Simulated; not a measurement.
# P4Nb4Zr4, a composed functional: a self-consistent calculation at fixed positions

Program: an electronic-structure code (development build), plane waves with its own PAW datasets. The cell is strained, with displaced atoms. It was generated, and needn't be a real material.

## Input

Lengths are in Å, energies in eV and positions fractional. Keys for the starting density, mixing and convergence are left out.

```yaml
crystal:
  lattice:
    - [6.703979, -0.02316, -0.000731]
    - [-0.012009, 3.500216, 0.026375]
    - [-0.000885, 0.061582, 8.191633]
  atoms:
    - { symbol: P, position: [0.25832, 0.256048, 0.64317] }
    - { symbol: P, position: [0.234612, 0.735796, 0.143015] }
    - { symbol: P, position: [0.765883, 0.245328, 0.861143] }
    - { symbol: P, position: [0.733721, 0.739077, 0.355476] }
    - { symbol: Nb, position: [0.136296, 0.255721, 0.942665] }
    - { symbol: Nb, position: [0.361412, 0.756069, 0.436084] }
    - { symbol: Nb, position: [0.634394, 0.246126, 0.564537] }
    - { symbol: Nb, position: [0.863912, 0.751461, 0.064733] }
    - { symbol: Zr, position: [0.032407, 0.252751, 0.331863] }
    - { symbol: Zr, position: [0.460929, 0.75593, 0.835255] }
    - { symbol: Zr, position: [0.540808, 0.246814, 0.164377] }
    - { symbol: Zr, position: [0.967999, 0.748978, 0.670157] }
kpoints:
  mp_grid: { grid: [3, 5, 3], shift: [0.0, 0.0, 0.0] }
magnetization:
  spin_polarized: false
scf:
  occupations: { method: methfessel_paxton, width: 0.1197 }
  lower_state_search: "off"
hamiltonian:
  pseudopotentials: { kind: paw }
  xc: { exchange: slater, correlation: none }
basis:
  ecutwfc: 420
```

## Result

- Free energy: -36055.0387 eV per cell, -3004.5866 eV per atom (its zero depends on the PAW datasets)
- Energy extrapolated to zero smearing: -36055.0374 eV per cell
- Valence electrons: 120
- k-points at the start of the run: 23
- Spin: not polarised

Electrons near each atom are the smooth valence density's integral over a sphere (radii in Å: P 1.39, Nb 1.40, Zr 1.40). The spheres may overlap, only waves up to 11 Å⁻¹ are summed, and the values aren't ionic charges.

| Atom | Electrons |
|---|---|
| P 1 | 5.10 |
| P 2 | 5.15 |
| P 3 | 5.11 |
| P 4 | 5.12 |
| Nb 5 | 11.78 |
| Nb 6 | 11.72 |
| Nb 7 | 11.69 |
| Nb 8 | 11.80 |
| Zr 9 | 10.28 |
| Zr 10 | 10.25 |
| Zr 11 | 10.27 |
| Zr 12 | 10.27 |

Long-wave Fourier components of the smooth valence density, as its integral over the cell times exp(-iG·r), in electrons:

| h k l | d, Å | Re | Im |
|---|---|---|---|
| 0 0 1 | 8.191 | 0.84 | -0.49 |
| 1 0 0 | 6.704 | 0.43 | -0.14 |
| 1 0 -1 | 5.188 | 7.18 | 0.45 |
| 1 0 1 | 5.188 | 8.18 | 0.00 |
| 0 0 2 | 4.096 | 6.93 | -0.55 |
| 0 1 0 | 3.500 | 0.11 | -0.01 |
| 1 0 -2 | 3.495 | -13.8 | -0.26 |
| 1 0 2 | 3.495 | 12.9 | -0.73 |
| 2 0 0 | 3.352 | 11.1 | -0.43 |
| 0 1 1 | 3.236 | -4.91 | 0.14 |
| 0 1 -1 | 3.201 | 4.35 | -0.36 |
| 1 -1 0 | 3.111 | -1.48 | 0.29 |
| 2 0 -1 | 3.102 | -0.32 | -0.28 |
| 2 0 1 | 3.102 | 0.30 | 0.33 |

This state isn't known to be the ground state.
